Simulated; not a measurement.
# Ni2Fe4O8, a composed functional: a self-consistent calculation at fixed positions

Program: an electronic-structure code (development build), plane waves with its own PAW datasets. The cell is a known structure type with other elements put in, at an estimated volume. It was generated, and needn't be a real material.

## Input

Lengths are in Å, energies in eV and positions fractional. Keys for the starting density, mixing and convergence are left out.

```yaml
crystal:
  lattice:
    - [0.0, 3.9942751, 3.9942751]
    - [3.9942751, 0.0, 3.9942751]
    - [3.9942751, 3.9942751, 0.0]
  atoms:
    - { symbol: Ni, position: [0.375, 0.375, 0.375] }
    - { symbol: Ni, position: [0.625, 0.625, 0.625] }
    - { symbol: Fe, position: [0.0, 0.0, 0.0] }
    - { symbol: Fe, position: [0.5, 0.0, 0.0] }
    - { symbol: Fe, position: [0.0, 0.0, 0.5] }
    - { symbol: Fe, position: [0.0, 0.5, 0.0] }
    - { symbol: O, position: [0.23872, 0.23872, 0.23872] }
    - { symbol: O, position: [0.21615, 0.76128, 0.76128] }
    - { symbol: O, position: [0.23872, 0.23872, 0.78386] }
    - { symbol: O, position: [0.76128, 0.21615, 0.76128] }
    - { symbol: O, position: [0.78386, 0.23872, 0.23872] }
    - { symbol: O, position: [0.76128, 0.76128, 0.76128] }
    - { symbol: O, position: [0.23872, 0.78386, 0.23872] }
    - { symbol: O, position: [0.76128, 0.76128, 0.21615] }
kpoints:
  mp_grid: { grid: [4, 4, 4], shift: [0.0, 0.0, 0.0] }
magnetization:
  spin_polarized: false
scf:
  occupations: { method: methfessel_paxton, width: 0.0199 }
  lower_state_search: "off"
hamiltonian:
  pseudopotentials: { kind: paw }
  xc: { exchange: slater, correlation: pbe }
basis:
  ecutwfc: 420
```

## Result

- Free energy: -33430.1369 eV per cell, -2387.8669 eV per atom (its zero depends on the PAW datasets)
- Energy extrapolated to zero smearing: -33430.1368 eV per cell
- Valence electrons: 148
- k-points at the start of the run: 8
- Spin: not polarised

Electrons near each atom are the smooth valence density's integral over a sphere (radii in Å: Ni 1.38, Fe 1.40, O 0.95). The spheres may overlap, only waves up to 11 Å⁻¹ are summed, and the values aren't ionic charges.

| Atom | Electrons |
|---|---|
| Ni 1 | 18.30 |
| Ni 2 | 18.30 |
| Fe 3 | 17.12 |
| Fe 4 | 17.12 |
| Fe 5 | 17.12 |
| Fe 6 | 17.12 |
| O 7 | 5.68 |
| O 8 | 5.68 |
| O 9 | 5.68 |
| O 10 | 5.68 |
| O 11 | 5.68 |
| O 12 | 5.68 |
| O 13 | 5.68 |
| O 14 | 5.68 |

Long-wave Fourier components of the smooth valence density, as its integral over the cell times exp(-iG·r), in electrons:

| h k l | d, Å | Re | Im |
|---|---|---|---|
| 0 0 1 | 4.612 | 9.37 | 0.00 |
| 0 1 0 | 4.612 | 9.37 | 0.00 |
| 1 0 0 | 4.612 | 9.37 | 0.00 |
| 1 1 1 | 4.612 | -9.37 | 0.00 |
| 0 1 -1 | 2.824 | 26.8 | 0.00 |
| 1 0 -1 | 2.824 | 26.8 | 0.00 |
| 1 1 2 | 2.824 | -26.8 | 0.00 |
| 1 2 1 | 2.824 | -26.8 | 0.00 |
| 1 -1 0 | 2.824 | 26.8 | 0.00 |
| 2 1 1 | 2.824 | -26.8 | 0.00 |
| 0 1 2 | 2.409 | 35.5 | 0.00 |
| 0 2 1 | 2.409 | 35.5 | 0.00 |
| 1 0 2 | 2.409 | 35.5 | 0.00 |
| 1 2 2 | 2.409 | 35.5 | 0.00 |

This state isn't known to be the ground state.
